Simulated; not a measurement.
# S4Gd2K2, r2SCAN: a self-consistent calculation at fixed positions

Program: an electronic-structure code (development build), plane waves with its own PAW datasets. The cell matches entry 2105801 of the Crystallography Open Database, at 1.049 times its volume per atom.

## Input

Lengths are in Å, energies in eV and positions fractional. Keys for the starting density, mixing and convergence are left out.

```yaml
crystal:
  lattice:
    - [4.13678279, 2.38837101, 14.83476828]
    - [-2.0683914, 1.19418551, 7.41738414]
    - [0.0, -2.38837101, 7.41738414]
  atoms:
    - { symbol: S, position: [0.117505, 0.23501, 0.23501] }
    - { symbol: S, position: [0.617505, 0.23501, 0.23501] }
    - { symbol: S, position: [0.382495, 0.76499, 0.76499] }
    - { symbol: S, position: [0.882495, 0.76499, 0.76499] }
    - { symbol: Gd, position: [0.25, 0.5, 0.5], spin: 7.0 }
    - { symbol: Gd, position: [0.75, 0.5, 0.5], spin: -7.0 }
    - { symbol: K, position: [0.0, 0.0, 0.0] }
    - { symbol: K, position: [0.5, 0.0, 0.0] }
kpoints:
  mp_grid: { grid: [3, 5, 5], shift: [0.0, 0.0, 0.0] }
magnetization:
  spin_polarized: true
scf:
  occupations: { method: fermi_dirac }
hamiltonian:
  pseudopotentials: { kind: paw }
  xc: r2scan
total_charge: -2
basis:
  ecutwfc: 500
```

## Result

- Free energy: -25400.3868 eV per cell, -3175.0483 eV per atom (its zero depends on the PAW datasets)
- Energy extrapolated to zero smearing: -25400.3088 eV per cell
- Valence electrons: 80
- k-points at the start of the run: 24
- Spin: collinear
- Total spin moment of the cell: about 0.0 μB

Electrons near each atom are the smooth valence density's integral over a sphere (radii in Å: S 1.32, Gd 1.40, K 1.40). The spheres may overlap, only waves up to 11 Å⁻¹ are summed, and the values aren't ionic charges. The spin moments are the program's own, from other spheres that don't overlap.

| Atom | Electrons | Spin moment, μB |
|---|---|---|
| S 1 | 5.45 | -0.01 |
| S 2 | 5.45 | 0.01 |
| S 3 | 5.45 | -0.01 |
| S 4 | 5.45 | 0.01 |
| Gd 5 | 15.80 | 7.04 |
| Gd 6 | 15.80 | -7.04 |
| K 7 | 7.89 | 0.00 |
| K 8 | 7.89 | 0.00 |

Long-wave Fourier components of the smooth valence density, as its integral over the cell times exp(-iG·r), in electrons:

| h k l | d, Å | Re | Im |
|---|---|---|---|
| 2 1 1 | 7.417 | -22.4 | 0.00 |
| 4 2 2 | 3.709 | 23.7 | 0.00 |
| 2 0 0 | 3.537 | -10.9 | 0.00 |
| 0 1 0 | 3.537 | -10.9 | 0.00 |
| 0 0 1 | 3.537 | -10.9 | 0.00 |
| 0 1 1 | 3.410 | 21.3 | 0.00 |
| 2 1 0 | 3.410 | 21.3 | 0.00 |
| 2 0 1 | 3.410 | 21.3 | 0.00 |
| 4 1 1 | 3.012 | 41.1 | 0.00 |
| 2 2 1 | 3.012 | 41.2 | 0.00 |
| 2 1 2 | 3.012 | 41.2 | 0.00 |
| 2 2 2 | 2.791 | -5.93 | 0.00 |
| 4 2 1 | 2.791 | -5.94 | 0.00 |
| 4 1 2 | 2.791 | -5.94 | 0.00 |

This state isn't known to be the ground state.
